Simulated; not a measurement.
# F3Sc, r2SCANh: a self-consistent calculation at fixed positions

Program: an electronic-structure code (development build), plane waves with its own PAW datasets. The cell is a crystal's, with a point defect. It was generated, and needn't be a real material.

## Input

Lengths are in Å, energies in eV and positions fractional. Keys for the starting density, mixing and convergence are left out.

```yaml
crystal:
  lattice:
    - [3.930125, 0.005415, -0.072042]
    - [0.005415, 4.121463, 0.004132]
    - [-0.072042, 0.004132, 3.937895]
  atoms:
    - { symbol: F, position: [0.958788, 0.974415, 0.990869] }
    - { symbol: Sc, position: [0.472292, 0.990537, 0.042879] }
    - { symbol: F, position: [0.976461, 0.484966, 0.970099] }
    - { symbol: F, position: [0.032276, 0.981676, 0.514227] }
kpoints:
  mp_grid: { grid: [3, 3, 3], shift: [0, 0, 0] }
magnetization:
  spin_polarized: false
scf:
  occupations: { method: gaussian, width: 0.0215 }
hamiltonian:
  pseudopotentials: { kind: paw }
  xc: r2scanh
basis:
  ecutwfc: 500
```

## Result

The hybrid ran on the mesh above. Its free energy and density were then corrected to a 5×5×5 mesh, by adding the change that an r2SCAN run showed between the two meshes.

- Free energy: -4568.4523 eV per cell, -1142.1131 eV per atom (its zero depends on the PAW datasets)
- Valence electrons: 32
- k-points at the start of the run: 14
- Spin: not polarised

Electrons near each atom are the smooth valence density's integral over a sphere (radii in Å: F 0.96, Sc 1.40). The spheres may overlap, only waves up to 11 Å⁻¹ are summed, and the values aren't ionic charges.

| Atom | Electrons |
|---|---|
| F 1 | 6.84 |
| Sc 2 | 9.27 |
| F 3 | 6.68 |
| F 4 | 6.69 |

Long-wave Fourier components of the smooth valence density, as its integral over the cell times exp(-iG·r), in electrons:

| h k l | d, Å | Re | Im |
|---|---|---|---|
| 0 1 0 | 4.121 | 13.6 | 1.55 |
| 0 0 1 | 3.936 | 13.1 | 0.10 |
| 1 0 0 | 3.928 | 11.3 | -0.03 |
| 0 1 1 | 2.849 | 0.56 | -1.78 |
| 1 1 0 | 2.847 | -0.77 | -0.99 |
| 0 1 -1 | 2.843 | 0.37 | 1.92 |
| 1 -1 0 | 2.840 | -0.85 | -2.11 |
| 1 0 -1 | 2.833 | -0.05 | -0.92 |
| 1 0 1 | 2.731 | -0.81 | 5.43 |
| 1 1 -1 | 2.335 | -9.25 | -0.93 |
| 1 -1 -1 | 2.334 | -9.02 | 0.09 |
| 1 1 1 | 2.280 | -9.36 | 1.23 |
| 1 -1 1 | 2.273 | -8.80 | 2.22 |
| 0 2 0 | 2.061 | 16.4 | 3.55 |

This state isn't known to be the ground state.
